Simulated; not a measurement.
# Ca4Tl4, BLYP: a self-consistent calculation at fixed positions

Program: an electronic-structure code (development build), plane waves with its own PAW datasets. The cell is strained, with displaced atoms. It was generated, and needn't be a real material.

## Input

Lengths are in Å, energies in eV and positions fractional. Keys for the starting density, mixing and convergence are left out.

```yaml
crystal:
  lattice:
    - [7.785168, 3.887577, 0.009178]
    - [-0.027093, 7.829341, 0.005848]
    - [0.003127, 0.002924, 3.90829]
  atoms:
    - { symbol: Ca, position: [0.987838, 0.990597, 0.02668] }
    - { symbol: Ca, position: [0.998861, 0.548899, 0.000982] }
    - { symbol: Ca, position: [0.507527, 0.27024, 0.969499] }
    - { symbol: Ca, position: [0.540357, 0.723849, 0.05738] }
    - { symbol: Tl, position: [0.251731, 0.11226, 0.477615] }
    - { symbol: Tl, position: [0.244966, 0.637069, 0.497877] }
    - { symbol: Tl, position: [0.736616, 0.41934, 0.548292] }
    - { symbol: Tl, position: [0.762357, 0.88101, 0.426628] }
kpoints:
  mp_grid: { grid: [3, 3, 5], shift: [0.5, 0.5, 0.0] }
magnetization:
  spin_polarized: false
scf:
  occupations: { method: fermi_dirac, width: 0.1494 }
  lower_state_search: "off"
hamiltonian:
  pseudopotentials: { kind: paw }
  xc: blyp
basis:
  ecutwfc: 420
```

## Result

- Free energy: -53181.4230 eV per cell, -6647.6779 eV per atom (its zero depends on the PAW datasets)
- Energy extrapolated to zero smearing: -53181.2497 eV per cell
- Valence electrons: 92
- k-points at the start of the run: 23
- Spin: not polarised

Electrons near each atom are the smooth valence density's integral over a sphere (radii in Å: Ca 1.40, Tl 1.40). The spheres may overlap, only waves up to 11 Å⁻¹ are summed, and the values aren't ionic charges.

| Atom | Electrons |
|---|---|
| Ca 1 | 8.46 |
| Ca 2 | 8.47 |
| Ca 3 | 8.41 |
| Ca 4 | 8.50 |
| Tl 5 | 11.29 |
| Tl 6 | 11.38 |
| Tl 7 | 11.41 |
| Tl 8 | 11.44 |

Long-wave Fourier components of the smooth valence density, as its integral over the cell times exp(-iG·r), in electrons:

| h k l | d, Å | Re | Im |
|---|---|---|---|
| 1 0 0 | 7.799 | 0.44 | 3.34 |
| 0 1 0 | 7.017 | -2.48 | 6.61 |
| 1 1 0 | 6.978 | 1.23 | 2.19 |
| 1 -1 0 | 4.345 | 5.63 | -6.24 |
| 2 1 0 | 4.317 | 0.07 | 3.51 |
| 1 2 0 | 3.915 | -8.72 | 1.07 |
| 0 0 1 | 3.908 | -7.51 | -4.94 |
| 2 0 0 | 3.899 | -8.93 | -3.28 |
| 0 2 0 | 3.508 | 4.30 | -4.42 |
| 1 0 1 | 3.496 | 1.08 | 2.84 |
| 1 0 -1 | 3.492 | 0.00 | 4.06 |
| 2 2 0 | 3.489 | -6.15 | 2.11 |
| 0 1 1 | 3.415 | 5.38 | -6.33 |
| 0 1 -1 | 3.413 | -7.24 | 6.08 |

This state isn't known to be the ground state.
